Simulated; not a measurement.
# ReCaSr2O6, PBE +U: a self-consistent calculation at fixed positions

Program: an electronic-structure code (development build), plane waves with its own PAW datasets. The cell is a known structure type with other elements put in, at an estimated volume. It was generated, and needn't be a real material.

## Input

Lengths are in Å, energies in eV and positions fractional. Keys for the starting density, mixing and convergence are left out.

```yaml
crystal:
  lattice:
    - [0.0, 4.20053416, 4.20053416]
    - [4.20053416, 0.0, 4.20053416]
    - [4.20053416, 4.20053416, 0.0]
  atoms:
    - { symbol: Re, position: [0.0, 0.0, 0.0], spin: 2.0 }
    - { symbol: Ca, position: [0.5, 0.5, 0.5] }
    - { symbol: Sr, position: [0.25, 0.25, 0.25] }
    - { symbol: Sr, position: [0.75, 0.75, 0.75] }
    - { symbol: O, position: [0.771394055, 0.228605945, 0.228605945] }
    - { symbol: O, position: [0.228605945, 0.771394055, 0.771394055] }
    - { symbol: O, position: [0.228605945, 0.771394055, 0.228605945] }
    - { symbol: O, position: [0.771394055, 0.228605945, 0.771394055] }
    - { symbol: O, position: [0.228605945, 0.228605945, 0.771394055] }
    - { symbol: O, position: [0.771394055, 0.771394055, 0.228605945] }
kpoints:
  mp_grid: { grid: [4, 4, 4], shift: [0.0, 0.0, 0.0] }
magnetization:
  spin_polarized: true
scf:
  occupations: { method: fermi_dirac, width: 0.0999 }
hamiltonian:
  pseudopotentials: { kind: paw }
  xc: pbe
  hubbard:
    sites: [{ species: Re, l: d, u_eff: 2.05 }]
    projectors: all-electron-ortho-atomic
basis:
  ecutwfc: 420
```

## Result

- Free energy: -23185.3782 eV per cell, -2318.5378 eV per atom (its zero depends on the PAW datasets)
- Energy extrapolated to zero smearing: -23185.3290 eV per cell
- Valence electrons: 81
- k-points at the start of the run: 8
- Spin: collinear
- Total spin moment of the cell: about 1.0 μB

Electrons near each atom are the smooth valence density's integral over a sphere (radii in Å: Re 1.40, Ca 1.40, Sr 1.40, O 0.95). The spheres may overlap, only waves up to 11 Å⁻¹ are summed, and the values aren't ionic charges. The spin moments are the program's own, from other spheres that don't overlap.

| Atom | Electrons | Spin moment, μB |
|---|---|---|
| Re 1 | 14.66 | 0.48 |
| Ca 2 | 8.79 | 0.01 |
| Sr 3 | 7.92 | 0.01 |
| Sr 4 | 7.92 | 0.01 |
| O 5 | 5.71 | 0.00 |
| O 6 | 5.71 | 0.00 |
| O 7 | 5.71 | 0.00 |
| O 8 | 5.71 | 0.00 |
| O 9 | 5.71 | 0.00 |
| O 10 | 5.71 | 0.00 |

Eigenvalues of the Hubbard occupation matrices (spin up; spin down):

- Re 1 5d: 0.44 0.44 0.63 0.63 0.63; 0.37 0.37 0.37 0.42 0.42

Long-wave Fourier components of the smooth valence density, as its integral over the cell times exp(-iG·r), in electrons:

| h k l | d, Å | Re | Im |
|---|---|---|---|
| 0 0 1 | 4.850 | 8.05 | 0.00 |
| 0 1 0 | 4.850 | 8.05 | 0.00 |
| 1 0 0 | 4.850 | 8.05 | 0.00 |
| 1 1 1 | 4.850 | 8.05 | 0.00 |
| 0 1 1 | 4.200 | 16.0 | 0.00 |
| 1 0 1 | 4.200 | 16.0 | 0.00 |
| 1 1 0 | 4.200 | 16.0 | 0.00 |
| 0 1 -1 | 2.970 | 14.2 | 0.00 |
| 1 0 -1 | 2.970 | 14.2 | 0.00 |
| 1 1 2 | 2.970 | 14.2 | 0.00 |
| 1 2 1 | 2.970 | 14.2 | 0.00 |
| 1 -1 0 | 2.970 | 14.2 | 0.00 |
| 2 1 1 | 2.970 | 14.2 | 0.00 |
| 0 1 2 | 2.533 | 0.70 | 0.00 |

This state isn't known to be the ground state.
